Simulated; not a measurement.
# Sr2F2I2S4, PBE: a self-consistent calculation at fixed positions

Program: an electronic-structure code (development build), plane waves with its own PAW datasets. The cell is a known structure type with other elements put in, then strained and with its atoms displaced. It was generated, and needn't be a real material.

## Input

Lengths are in Å, energies in eV and positions fractional. Keys for the starting density, mixing and convergence are left out.

```yaml
crystal:
  lattice:
    - [4.328035, -0.017207, -0.012807]
    - [-0.017207, 4.249007, 0.000312]
    - [-0.043372, 0.001056, 14.410499]
  atoms:
    - { symbol: Sr, position: [0.246228, 0.229418, 0.113701] }
    - { symbol: Sr, position: [0.832048, 0.701219, 0.898866] }
    - { symbol: F, position: [0.784986, 0.293199, 0.013157] }
    - { symbol: F, position: [0.251279, 0.740121, 0.003157] }
    - { symbol: I, position: [0.326123, 0.24239, 0.650118] }
    - { symbol: I, position: [0.757308, 0.750639, 0.354048] }
    - { symbol: S, position: [0.243241, 0.262135, 0.366711] }
    - { symbol: S, position: [0.798272, 0.822462, 0.604463] }
    - { symbol: S, position: [0.242613, 0.272863, 0.81988] }
    - { symbol: S, position: [0.748356, 0.726457, 0.186715] }
kpoints:
  mp_grid: { grid: [4, 4, 2], shift: [0.0, 0.0, 0.5] }
magnetization:
  spin_polarized: false
scf:
  occupations: { method: fermi_dirac }
  lower_state_search: "off"
hamiltonian:
  pseudopotentials: { kind: paw }
  xc: pbe
basis:
  ecutwfc: 420
```

## Result

- Free energy: -27345.4475 eV per cell, -2734.5448 eV per atom (its zero depends on the PAW datasets)
- Energy extrapolated to zero smearing: -27345.3815 eV per cell
- Valence electrons: 92
- k-points at the start of the run: 16
- Spin: not polarised

Electrons near each atom are the smooth valence density's integral over a sphere (radii in Å: Sr 1.40, F 0.96, I 1.40, S 1.32). The spheres may overlap, only waves up to 11 Å⁻¹ are summed, and the values aren't ionic charges.

| Atom | Electrons |
|---|---|
| Sr 1 | 7.96 |
| Sr 2 | 8.03 |
| F 3 | 6.70 |
| F 4 | 6.70 |
| I 5 | 14.87 |
| I 6 | 14.88 |
| S 7 | 4.99 |
| S 8 | 4.98 |
| S 9 | 5.27 |
| S 10 | 5.28 |

Long-wave Fourier components of the smooth valence density, as its integral over the cell times exp(-iG·r), in electrons:

| h k l | d, Å | Re | Im |
|---|---|---|---|
| 0 0 1 | 14.410 | 5.20 | -1.91 |
| 0 0 2 | 7.205 | 2.23 | -1.02 |
| 0 0 3 | 4.803 | 28.6 | -0.24 |
| 1 0 0 | 4.328 | 0.97 | 0.17 |
| 0 1 0 | 4.249 | -2.30 | -0.48 |
| 1 0 -1 | 4.152 | -7.89 | 0.57 |
| 1 0 1 | 4.138 | 19.8 | -4.71 |
| 0 1 1 | 4.076 | 8.91 | -0.02 |
| 0 1 -1 | 4.075 | -18.8 | -0.41 |
| 1 0 -2 | 3.720 | 22.6 | -5.63 |
| 1 0 2 | 3.700 | -15.0 | 8.87 |
| 0 1 2 | 3.660 | -23.5 | -1.68 |
| 0 1 -2 | 3.660 | 20.6 | 6.90 |
| 0 0 4 | 3.603 | -24.5 | -2.04 |

This state isn't known to be the ground state.
